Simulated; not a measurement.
# Cs2Br6Fe2, PBE with spin-orbit coupling: a self-consistent calculation at fixed positions

Program: an electronic-structure code (development build), plane waves with its own PAW datasets. The cell is a known structure type with other elements put in, at an estimated volume. It was generated, and needn't be a real material.

## Input

Lengths are in Å, energies in eV and positions fractional. Keys for the starting density, mixing and convergence are left out.

```yaml
crystal:
  lattice:
    - [3.717681, 6.439212, 0.0]
    - [-3.717681, 6.439212, 0.0]
    - [0.0, 0.0, 6.197845]
  atoms:
    - { symbol: Cs, position: [0.3333, 0.3334, 0.75] }
    - { symbol: Cs, position: [0.6666, 0.6667, 0.25] }
    - { symbol: Br, position: [0.15754, 0.15754, 0.25] }
    - { symbol: Br, position: [0.84246, 0.31508, 0.75] }
    - { symbol: Br, position: [0.68492, 0.15754, 0.25] }
    - { symbol: Br, position: [0.84246, 0.84246, 0.75] }
    - { symbol: Br, position: [0.15754, 0.68492, 0.25] }
    - { symbol: Br, position: [0.31508, 0.84246, 0.75] }
    - { symbol: Fe, position: [0.0, 0.0, 0.0] }
    - { symbol: Fe, position: [0.0, 0.0, 0.5] }
kpoints:
  mp_grid: { grid: [3, 3, 3], shift: [0.0, 0.0, 0.5] }
magnetization:
  noncollinear: true
  spin_orbit: true
scf:
  occupations: { method: fermi_dirac }
hamiltonian:
  pseudopotentials: { kind: paw_fr }
  xc: pbe
basis:
  ecutwfc: 420
```

## Result

- Free energy: -37020.7036 eV per cell, -3702.0704 eV per atom (its zero depends on the PAW datasets)
- Energy extrapolated to zero smearing: -37020.5906 eV per cell
- Valence electrons: 92
- k-points at the start of the run: 8
- Spin: spinor wavefunctions, with every site's spin moment under 0.01 μB

Electrons near each atom are the smooth valence density's integral over a sphere (radii in Å: Cs 1.40, Br 1.40, Fe 1.40). The spheres may overlap, only waves up to 11 Å⁻¹ are summed, and the values aren't ionic charges.

| Atom | Electrons |
|---|---|
| Cs 1 | 6.68 |
| Cs 2 | 6.68 |
| Br 3 | 6.10 |
| Br 4 | 6.10 |
| Br 5 | 6.10 |
| Br 6 | 6.10 |
| Br 7 | 6.10 |
| Br 8 | 6.10 |
| Fe 9 | 15.44 |
| Fe 10 | 15.44 |

Long-wave Fourier components of the smooth valence density, as its integral over the cell times exp(-iG·r), in electrons:

| h k l | d, Å | Re | Im |
|---|---|---|---|
| 1 0 0 | 6.439 | 30.7 | 0.00 |
| 0 1 0 | 6.439 | 30.7 | 0.00 |
| 1 1 0 | 6.439 | 30.7 | 0.00 |
| 1 0 1 | 4.465 | 1.98 | 0.00 |
| 1 0 -1 | 4.465 | -1.98 | 0.00 |
| 0 1 1 | 4.465 | 1.98 | 0.00 |
| 0 1 -1 | 4.465 | -1.98 | 0.00 |
| 1 1 1 | 4.465 | -1.98 | 0.00 |
| 1 1 -1 | 4.465 | 1.98 | 0.00 |
| 1 -1 0 | 3.718 | 25.9 | 0.01 |
| 2 1 0 | 3.718 | 25.9 | 0.00 |
| 1 2 0 | 3.718 | 25.9 | 0.00 |
| 2 0 0 | 3.220 | 10.7 | 0.00 |
| 0 2 0 | 3.220 | 10.7 | 0.00 |

This state isn't known to be the ground state.
